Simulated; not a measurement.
# Rb3Au3Sb2, PBE +U: a self-consistent calculation at fixed positions

Program: an electronic-structure code (development build), plane waves with its own PAW datasets. The cell is strained, with displaced atoms. It was generated, and needn't be a real material.

## Input

Lengths are in Å, energies in eV and positions fractional. Keys for the starting density, mixing and convergence are left out.

```yaml
crystal:
  lattice:
    - [3.252412, 5.594944, -0.025202]
    - [-3.244963, 5.590643, -0.013353]
    - [-3.260743, 1.837132, 7.286458]
  atoms:
    - { symbol: Rb, position: [0.450738, 0.011753, 0.489812] }
    - { symbol: Rb, position: [0.082408, 0.820813, 0.271877] }
    - { symbol: Rb, position: [0.904005, 0.180319, 0.736375] }
    - { symbol: Au, position: [0.480782, 0.555719, 0.97909] }
    - { symbol: Au, position: [0.998169, 0.501736, 0.009345] }
    - { symbol: Au, position: [0.500219, 0.997664, 0.969027] }
    - { symbol: Sb, position: [0.252189, 0.509448, 0.725288] }
    - { symbol: Sb, position: [0.790923, 0.466724, 0.249316] }
kpoints:
  mp_grid: { grid: [4, 4, 3], shift: [0.0, 0.0, 0.0] }
magnetization:
  spin_polarized: false
scf:
  occupations: { method: tetrahedron }
  lower_state_search: "off"
hamiltonian:
  pseudopotentials: { kind: paw }
  xc: pbe
  hubbard:
    projectors: all-electron-ortho-atomic
    sites: [{ species: Au, l: d, u_eff: 4.64 }]
basis:
  ecutwfc: 420
```

## Result

- Free energy: -62220.7945 eV per cell, -7777.5993 eV per atom (its zero depends on the PAW datasets)
- Valence electrons: 114
- k-points at the start of the run: 26
- Spin: not polarised

Electrons near each atom are the smooth valence density's integral over a sphere (radii in Å: Rb 1.40, Au 1.40, Sb 1.40). The spheres may overlap, only waves up to 11 Å⁻¹ are summed, and the values aren't ionic charges.

| Atom | Electrons |
|---|---|
| Rb 1 | 7.44 |
| Rb 2 | 7.48 |
| Rb 3 | 7.47 |
| Au 4 | 17.87 |
| Au 5 | 17.96 |
| Au 6 | 17.85 |
| Sb 7 | 13.19 |
| Sb 8 | 13.35 |

Eigenvalues of the Hubbard occupation matrices (for one spin):

- Au 4 5d: 0.95 0.99 0.99 0.99 1.00
- Au 5 5d: 0.95 0.99 0.99 0.99 1.00
- Au 6 5d: 0.95 0.99 0.99 0.99 1.00

Long-wave Fourier components of the smooth valence density, as its integral over the cell times exp(-iG·r), in electrons:

| h k l | d, Å | Re | Im |
|---|---|---|---|
| 0 0 1 | 7.287 | 40.6 | 4.05 |
| 0 1 1 | 5.438 | -12.9 | 7.52 |
| 1 0 0 | 5.436 | -8.11 | -3.74 |
| 1 1 0 | 5.427 | -11.6 | -5.05 |
| 1 0 -1 | 5.013 | -27.6 | 11.5 |
| 0 1 0 | 4.995 | -27.0 | 3.54 |
| 1 1 1 | 4.965 | -27.9 | -2.36 |
| 1 1 -1 | 3.922 | 4.85 | -5.81 |
| 0 1 2 | 3.916 | 4.44 | 14.3 |
| 1 0 1 | 3.906 | 5.78 | -6.29 |
| 0 0 2 | 3.643 | 14.1 | 5.01 |
| 1 0 -2 | 3.462 | -25.4 | 6.60 |
| 0 1 -1 | 3.450 | -21.5 | 3.46 |
| 1 1 2 | 3.433 | -22.7 | -4.46 |

This state isn't known to be the ground state.
